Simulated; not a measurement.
# As2C, PBE with spin-orbit coupling: a self-consistent calculation at fixed positions

Program: an electronic-structure code (development build), plane waves with its own PAW datasets. The cell is a known structure type with other elements put in, at an estimated volume. It was generated, and needn't be a real material.

## Input

Lengths are in Å, energies in eV and positions fractional. Keys for the starting density, mixing and convergence are left out.

```yaml
crystal:
  lattice:
    - [0.0, 2.784417, 2.784417]
    - [2.784417, 0.0, 2.784417]
    - [2.784417, 2.784417, 0.0]
  atoms:
    - { symbol: As, position: [0.25, 0.25, 0.25] }
    - { symbol: As, position: [0.75, 0.75, 0.75] }
    - { symbol: C, position: [0.0, 0.0, 0.0] }
kpoints:
  mp_grid: { grid: [6, 6, 6], shift: [0.0, 0.0, 0.0] }
magnetization:
  noncollinear: true
  spin_orbit: true
scf:
  occupations: { method: cold, width: 0.2171 }
hamiltonian:
  pseudopotentials: { kind: paw_fr }
  xc: pbe
basis:
  ecutwfc: 420
```

## Result

- Free energy: -9958.1623 eV per cell, -3319.3874 eV per atom (its zero depends on the PAW datasets)
- Energy extrapolated to zero smearing: -9958.1596 eV per cell
- Valence electrons: 34
- k-points at the start of the run: 16
- Spin: spinor wavefunctions, with every site's spin moment under 0.01 μB

Electrons near each atom are the smooth valence density's integral over a sphere (radii in Å: As 1.40, C 1.06). The spheres may overlap, only waves up to 11 Å⁻¹ are summed, and the values aren't ionic charges.

| Atom | Electrons |
|---|---|
| As 1 | 14.01 |
| As 2 | 14.01 |
| C 3 | 3.44 |

Long-wave Fourier components of the smooth valence density, as its integral over the cell times exp(-iG·r), in electrons:

| h k l | d, Å | Re | Im |
|---|---|---|---|
| 0 1 0 | 3.215 | 2.44 | 0.00 |
| 1 0 0 | 3.215 | 2.44 | 0.00 |
| 1 1 1 | 3.215 | 2.44 | 0.00 |
| 0 0 1 | 3.215 | 2.44 | 0.00 |
| 0 1 1 | 2.784 | -16.9 | 0.00 |
| 1 0 1 | 2.784 | -16.9 | 0.00 |
| 1 1 0 | 2.784 | -16.9 | 0.00 |
| 1 1 2 | 1.969 | 15.1 | 0.00 |
| 1 -1 0 | 1.969 | 15.1 | 0.00 |
| 0 1 -1 | 1.969 | 15.1 | 0.00 |
| 1 0 -1 | 1.969 | 15.1 | 0.00 |
| 1 2 1 | 1.969 | 15.1 | 0.00 |
| 2 1 1 | 1.969 | 15.1 | 0.00 |
| 0 2 1 | 1.679 | 0.60 | 0.00 |

This state isn't known to be the ground state.
